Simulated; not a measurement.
# Ba3Ge4Li4, PBE: a self-consistent calculation at fixed positions

Program: an electronic-structure code (development build), plane waves with its own PAW datasets. The cell is a known structure type with other elements put in, then strained and with its atoms displaced. It was generated, and needn't be a real material.

## Input

Lengths are in Å, energies in eV and positions fractional. Keys for the starting density, mixing and convergence are left out.

```yaml
crystal:
  lattice:
    - [-0.011811, 7.071338, 0.00559]
    - [4.619492, -0.007744, 0.008102]
    - [2.290367, 3.525702, -7.674986]
  atoms:
    - { symbol: Ba, position: [0.988258, 0.98962, 0.016993] }
    - { symbol: Ba, position: [0.636396, 0.110866, 0.738233] }
    - { symbol: Ba, position: [0.363989, 0.846902, 0.277978] }
    - { symbol: Ge, position: [0.684816, 0.5192, 0.990926] }
    - { symbol: Ge, position: [0.326308, 0.513042, 0.999065] }
    - { symbol: Ge, position: [0.241935, 0.222869, 0.571953] }
    - { symbol: Ge, position: [0.758761, 0.771256, 0.429172] }
    - { symbol: Li, position: [0.627037, 0.379128, 0.361189] }
    - { symbol: Li, position: [0.019384, 0.322828, 0.369568] }
    - { symbol: Li, position: [0.396237, 0.667092, 0.637688] }
    - { symbol: Li, position: [0.972717, 0.668548, 0.622189] }
kpoints:
  mp_grid: { grid: [3, 4, 3], shift: [0.5, 0.0, 0.5] }
magnetization:
  spin_polarized: false
scf:
  occupations: { method: fermi_dirac }
  lower_state_search: "off"
hamiltonian:
  pseudopotentials: { kind: paw }
  xc: pbe
basis:
  ecutwfc: 420
```

## Result

- Free energy: -35850.5573 eV per cell, -3259.1416 eV per atom (its zero depends on the PAW datasets)
- Energy extrapolated to zero smearing: -35850.3936 eV per cell
- Valence electrons: 98
- k-points at the start of the run: 19
- Spin: not polarised

Electrons near each atom are the smooth valence density's integral over a sphere (radii in Å: Ba 1.40, Ge 1.40, Li 1.40). The spheres may overlap, only waves up to 11 Å⁻¹ are summed, and the values aren't ionic charges.

| Atom | Electrons |
|---|---|
| Ba 1 | 7.43 |
| Ba 2 | 7.48 |
| Ba 3 | 7.46 |
| Ge 4 | 12.93 |
| Ge 5 | 12.90 |
| Ge 6 | 12.83 |
| Ge 7 | 12.93 |
| Li 8 | 2.93 |
| Li 9 | 2.72 |
| Li 10 | 2.88 |
| Li 11 | 2.73 |

Long-wave Fourier components of the smooth valence density, as its integral over the cell times exp(-iG·r), in electrons:

| h k l | d, Å | Re | Im |
|---|---|---|---|
| 0 0 1 | 7.682 | 1.35 | 0.03 |
| 1 0 0 | 6.428 | -10.8 | 1.39 |
| 1 0 1 | 6.420 | -3.22 | -0.32 |
| 0 1 0 | 4.428 | -11.0 | 4.24 |
| 0 1 1 | 4.420 | -5.37 | 2.15 |
| 1 0 -1 | 4.151 | -8.53 | 2.02 |
| 1 0 2 | 4.145 | -15.3 | -1.61 |
| 1 -1 0 | 3.873 | 25.3 | 1.57 |
| 1 1 1 | 3.861 | 23.3 | -0.96 |
| 0 0 2 | 3.841 | 30.2 | 1.23 |
| 2 0 1 | 3.536 | 13.5 | 0.27 |
| 1 -1 1 | 3.461 | -2.26 | 0.65 |
| 1 -1 -1 | 3.456 | -3.82 | 1.33 |
| 1 1 0 | 3.455 | -5.27 | -1.77 |

This state isn't known to be the ground state.
